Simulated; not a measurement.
# Si4F8, a composed functional: a self-consistent calculation at fixed positions

Program: an electronic-structure code (development build), plane waves with its own PAW datasets. The cell is a known structure type with other elements put in, at an estimated volume. It was generated, and needn't be a real material.

## Input

Lengths are in Å, energies in eV and positions fractional. Keys for the starting density, mixing and convergence are left out.

```yaml
crystal:
  lattice:
    - [6.078224, 0.0, 0.0]
    - [0.0, 7.234925, 0.0]
    - [-1.1573, 0.0, 5.220226]
  atoms:
    - { symbol: Si, position: [0.631, 0.063, 0.493] }
    - { symbol: Si, position: [0.869, 0.563, 0.007] }
    - { symbol: Si, position: [0.369, 0.937, 0.507] }
    - { symbol: Si, position: [0.131, 0.437, 0.993] }
    - { symbol: F, position: [0.729, 0.2024, 0.6781] }
    - { symbol: F, position: [0.771, 0.7024, 0.8219] }
    - { symbol: F, position: [0.271, 0.7976, 0.3219] }
    - { symbol: F, position: [0.229, 0.2976, 0.1781] }
    - { symbol: F, position: [0.7494, 0.0344, 0.2824] }
    - { symbol: F, position: [0.7506, 0.5344, 0.2176] }
    - { symbol: F, position: [0.2506, 0.9656, 0.7176] }
    - { symbol: F, position: [0.2494, 0.4656, 0.7824] }
kpoints:
  mp_grid: { grid: [3, 3, 4], shift: [0.0, 0.5, 0.0] }
magnetization:
  spin_polarized: false
scf:
  occupations: { method: gaussian, width: 0.0742 }
  lower_state_search: "off"
hamiltonian:
  pseudopotentials: { kind: paw }
  xc: { exchange: r2scan, correlation: pbesol }
basis:
  ecutwfc: 500
```

## Result

- Free energy: -9051.8392 eV per cell, -754.3199 eV per atom (its zero depends on the PAW datasets)
- Energy extrapolated to zero smearing: -9051.8392 eV per cell
- Valence electrons: 72
- k-points at the start of the run: 14
- Spin: not polarised

Electrons near each atom are the smooth valence density's integral over a sphere (radii in Å: Si 1.40, F 0.96). The spheres may overlap, only waves up to 11 Å⁻¹ are summed, and the values aren't ionic charges.

| Atom | Electrons |
|---|---|
| Si 1 | 7.95 |
| Si 2 | 7.95 |
| Si 3 | 7.95 |
| Si 4 | 7.95 |
| F 5 | 6.93 |
| F 6 | 6.93 |
| F 7 | 6.93 |
| F 8 | 6.93 |
| F 9 | 6.91 |
| F 10 | 6.91 |
| F 11 | 6.91 |
| F 12 | 6.91 |

Long-wave Fourier components of the smooth valence density, as its integral over the cell times exp(-iG·r), in electrons:

| h k l | d, Å | Re | Im |
|---|---|---|---|
| 1 1 0 | 4.588 | -6.99 | 0.00 |
| 1 -1 0 | 4.588 | -6.99 | 0.00 |
| 1 0 -1 | 4.423 | 5.42 | 0.00 |
| 0 1 1 | 4.233 | -15.5 | 0.00 |
| 0 1 -1 | 4.233 | -15.5 | 0.00 |
| 1 1 -1 | 3.774 | -9.94 | 0.00 |
| 1 -1 -1 | 3.774 | 9.94 | 0.00 |
| 0 2 0 | 3.618 | 6.56 | 0.00 |
| 1 0 1 | 3.556 | 7.96 | 0.00 |
| 1 1 1 | 3.192 | -13.5 | 0.00 |
| 1 -1 1 | 3.192 | 13.5 | 0.00 |
| 1 2 0 | 3.089 | 23.3 | 0.00 |
| 1 -2 0 | 3.089 | -23.3 | 0.00 |
| 0 2 1 | 2.973 | 1.51 | 0.00 |

This state isn't known to be the ground state.
